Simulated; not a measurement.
# Mg4Cu2Ce2, r2SCAN: a self-consistent calculation at fixed positions

Program: an electronic-structure code (development build), plane waves with its own PAW datasets. The cell is strained, with displaced atoms. It was generated, and needn't be a real material.

## Input

Lengths are in Å, energies in eV and positions fractional. Keys for the starting density, mixing and convergence are left out.

```yaml
crystal:
  lattice:
    - [-3.722084, 7.403652, 3.630585]
    - [3.658621, -0.0235, 3.614122]
    - [3.575968, 3.599192, 0.059152]
  atoms:
    - { symbol: Mg, position: [0.121927, 0.442967, 0.261748] }
    - { symbol: Mg, position: [0.639539, 0.858694, 0.252388] }
    - { symbol: Mg, position: [0.348028, 0.157039, 0.736311] }
    - { symbol: Mg, position: [0.871137, 0.649413, 0.715462] }
    - { symbol: Cu, position: [0.252551, 0.714845, 0.509816] }
    - { symbol: Cu, position: [0.77202, 0.26097, 0.499107] }
    - { symbol: Ce, position: [0.039545, 0.026522, 0.985405] }
    - { symbol: Ce, position: [0.494548, 0.527221, 0.977635] }
kpoints:
  mp_grid: { grid: [2, 4, 5], shift: [0.0, 0.5, 0.0] }
magnetization:
  spin_polarized: false
scf:
  occupations: { method: fermi_dirac, width: 0.0584 }
  lower_state_search: standard
hamiltonian:
  pseudopotentials: { kind: paw }
  xc: r2scan
basis:
  ecutwfc: 500
```

## Result

- Free energy: -34144.6475 eV per cell, -4268.0809 eV per atom (its zero depends on the PAW datasets)
- Energy extrapolated to zero smearing: -34144.5503 eV per cell
- Valence electrons: 102
- k-points at the start of the run: 20
- Spin: not polarised

Electrons near each atom are the smooth valence density's integral over a sphere (radii in Å: Mg 1.40, Cu 1.40, Ce 1.40). The spheres may overlap, only waves up to 11 Å⁻¹ are summed, and the values aren't ionic charges.

| Atom | Electrons |
|---|---|
| Mg 1 | 9.03 |
| Mg 2 | 8.89 |
| Mg 3 | 9.06 |
| Mg 4 | 8.89 |
| Cu 5 | 18.25 |
| Cu 6 | 18.15 |
| Ce 7 | 9.42 |
| Ce 8 | 9.30 |

Long-wave Fourier components of the smooth valence density, as its integral over the cell times exp(-iG·r), in electrons:

| h k l | d, Å | Re | Im |
|---|---|---|---|
| 1 0 0 | 8.471 | 3.75 | -3.30 |
| 0 1 1 | 4.365 | 8.73 | 1.43 |
| 0 1 0 | 4.346 | -7.61 | 2.92 |
| 1 0 1 | 4.332 | -0.53 | -2.58 |
| 2 0 0 | 4.236 | -23.5 | 1.79 |
| 1 -1 0 | 4.223 | -16.2 | 5.61 |
| 1 1 1 | 4.188 | -13.9 | -2.15 |
| 0 0 1 | 4.097 | -22.4 | 2.32 |
| 2 0 1 | 3.655 | 12.6 | -10.3 |
| 1 -1 -1 | 3.631 | 13.8 | -8.92 |
| 1 1 0 | 3.588 | 12.0 | 0.97 |
| 2 -1 0 | 3.389 | -4.69 | -2.08 |
| 2 1 1 | 3.345 | -7.04 | -5.44 |
| 1 0 -1 | 3.267 | -5.52 | -1.58 |

This state isn't known to be the ground state.
